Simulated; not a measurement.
# Tb2As4H2, PBE +U: a self-consistent calculation at fixed positions

Program: an electronic-structure code (development build), plane waves with its own PAW datasets. The cell is a known structure type with other elements put in, at an estimated volume. It was generated, and needn't be a real material.

## Input

Lengths are in Å, energies in eV and positions fractional. Keys for the starting density, mixing and convergence are left out.

```yaml
crystal:
  lattice:
    - [3.78666232, 0.0, 0.0]
    - [0.0, 3.78666232, 0.0]
    - [0.0, 0.0, 9.61080351]
  atoms:
    - { symbol: Tb, position: [0.25, 0.25, 0.23803], spin: 6.0 }
    - { symbol: Tb, position: [0.75, 0.75, 0.76197], spin: -6.0 }
    - { symbol: As, position: [0.75, 0.25, 0.0] }
    - { symbol: As, position: [0.25, 0.75, 0.0] }
    - { symbol: As, position: [0.75, 0.75, 0.34006] }
    - { symbol: As, position: [0.25, 0.25, 0.65994] }
    - { symbol: H, position: [0.75, 0.25, 0.5] }
    - { symbol: H, position: [0.25, 0.75, 0.5] }
kpoints:
  mp_grid: { grid: [5, 5, 2], shift: [0.5, 0.5, 0.0] }
magnetization:
  spin_polarized: true
scf:
  occupations: { method: methfessel_paxton, width: 0.0381 }
hamiltonian:
  pseudopotentials: { kind: paw }
  xc: pbe
  hubbard:
    projectors: all-electron-ortho-atomic
    sites: [{ species: Tb, l: f, u_eff: 6.83 }]
basis:
  ecutwfc: 420
```

## Result

- Free energy: -39344.8042 eV per cell, -4918.1005 eV per atom (its zero depends on the PAW datasets)
- Energy extrapolated to zero smearing: -39344.8039 eV per cell
- Valence electrons: 100
- k-points at the start of the run: 26 (the crystal's symmetry wasn't imposed)
- Spin: collinear
- Total spin moment of the cell: about 0.0 μB

Electrons near each atom are the smooth valence density's integral over a sphere (radii in Å: Tb 1.40, As 1.40, H 0.66). The spheres may overlap, only waves up to 11 Å⁻¹ are summed, and the values aren't ionic charges. The spin moments are the program's own, from other spheres that don't overlap.

| Atom | Electrons | Spin moment, μB |
|---|---|---|
| Tb 1 | 16.82 | 6.04 |
| Tb 2 | 16.82 | -6.04 |
| As 3 | 14.19 | 0.00 |
| As 4 | 14.19 | 0.00 |
| As 5 | 14.08 | -0.01 |
| As 6 | 14.08 | 0.01 |
| H 7 | 0.45 | 0.00 |
| H 8 | 0.45 | 0.00 |

Long-wave Fourier components of the smooth valence density, as its integral over the cell times exp(-iG·r), in electrons:

| h k l | d, Å | Re | Im |
|---|---|---|---|
| 0 0 1 | 9.611 | 14.0 | 0.00 |
| 0 0 2 | 4.805 | -13.9 | 0.00 |
| 0 1 1 | 3.523 | -6.87 | 0.00 |
| 0 1 -1 | 3.523 | 6.87 | 0.00 |
| 1 0 1 | 3.523 | -6.87 | 0.00 |
| 1 0 -1 | 3.523 | 6.87 | 0.00 |
| 0 0 3 | 3.204 | 34.9 | 0.00 |
| 0 1 2 | 2.974 | -21.6 | 0.00 |
| 0 1 -2 | 2.974 | 21.6 | 0.00 |
| 1 0 2 | 2.974 | -21.6 | 0.00 |
| 1 0 -2 | 2.974 | 21.6 | 0.00 |
| 1 1 0 | 2.678 | -19.6 | 0.00 |
| 1 -1 0 | 2.678 | 19.5 | 0.00 |
| 1 1 1 | 2.579 | 25.1 | 0.00 |

This state isn't known to be the ground state. An open f shell has many self-consistent states, and a run often ends in a higher one.
